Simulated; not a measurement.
# F9Ag2B2, r2SCAN: a self-consistent calculation at fixed positions

Program: an electronic-structure code (development build), plane waves with its own PAW datasets. The cell is a crystal's, with a point defect. It was generated, and needn't be a real material.

## Input

Lengths are in Å, energies in eV and positions fractional. Keys for the starting density, mixing and convergence are left out.

```yaml
crystal:
  lattice:
    - [6.679705, -0.015802, 0.028776]
    - [-0.015802, 6.472389, -0.015539]
    - [0.017231, -0.009305, 3.977232]
  atoms:
    - { symbol: F, position: [0.32452, 0.59079, 0.213291] }
    - { symbol: F, position: [0.891174, 0.329025, 0.187433] }
    - { symbol: F, position: [0.203311, 0.911426, 0.20614] }
    - { symbol: F, position: [0.600563, 0.203629, 0.166419] }
    - { symbol: F, position: [0.100046, 0.692592, 0.750748] }
    - { symbol: F, position: [0.820484, 0.082942, 0.821112] }
    - { symbol: F, position: [0.405514, 0.800174, 0.805445] }
    - { symbol: F, position: [0.262397, 0.241732, 0.676828] }
    - { symbol: F, position: [0.74805, 0.74598, 0.35666] }
    - { symbol: Ag, position: [0.264649, 0.290956, 0.216206] }
    - { symbol: Ag, position: [0.751302, 0.760614, 0.77967] }
    - { symbol: B, position: [0.260793, 0.744181, 0.979261] }
    - { symbol: B, position: [0.736623, 0.246998, 0.99417] }
kpoints:
  mp_grid: { grid: [3, 3, 5], shift: [0.0, 0.5, 0.0] }
magnetization:
  spin_polarized: false
scf:
  occupations: { method: fermi_dirac }
  lower_state_search: "off"
hamiltonian:
  pseudopotentials: { kind: paw }
  xc: r2scan
total_charge: 1
basis:
  ecutwfc: 500
```

## Result

- Free energy: -22810.2417 eV per cell, -1754.6340 eV per atom (its zero depends on the PAW datasets)
- Energy extrapolated to zero smearing: -22810.1942 eV per cell
- Valence electrons: 106
- k-points at the start of the run: 23
- Spin: not polarised

Electrons near each atom are the smooth valence density's integral over a sphere (radii in Å: F 0.96, Ag 1.40, B 1.15). The spheres may overlap, only waves up to 11 Å⁻¹ are summed, and the values aren't ionic charges.

| Atom | Electrons |
|---|---|
| F 1 | 6.86 |
| F 2 | 6.82 |
| F 3 | 6.79 |
| F 4 | 7.01 |
| F 5 | 6.80 |
| F 6 | 6.85 |
| F 7 | 6.98 |
| F 8 | 6.72 |
| F 9 | 6.87 |
| Ag 10 | 18.13 |
| Ag 11 | 18.49 |
| B 12 | 6.41 |
| B 13 | 6.55 |

Long-wave Fourier components of the smooth valence density, as its integral over the cell times exp(-iG·r), in electrons:

| h k l | d, Å | Re | Im |
|---|---|---|---|
| 1 0 0 | 6.679 | -0.77 | -5.99 |
| 0 1 0 | 6.472 | 1.34 | 4.87 |
| 1 -1 0 | 4.659 | 15.9 | 8.19 |
| 1 1 0 | 4.637 | -17.1 | 8.84 |
| 0 0 1 | 3.977 | 15.4 | -4.47 |
| 1 0 1 | 3.430 | -20.3 | 4.41 |
| 1 0 -1 | 3.404 | 17.3 | -4.03 |
| 0 1 -1 | 3.396 | 30.1 | -13.8 |
| 0 1 1 | 3.381 | -25.7 | 6.13 |
| 2 0 0 | 3.340 | -45.3 | 9.37 |
| 0 2 0 | 3.236 | -47.0 | 3.43 |
| 1 -1 1 | 3.039 | -13.4 | 5.45 |
| 1 1 1 | 3.023 | 7.58 | -4.54 |
| 1 1 -1 | 3.015 | 10.5 | 6.51 |

This state isn't known to be the ground state.
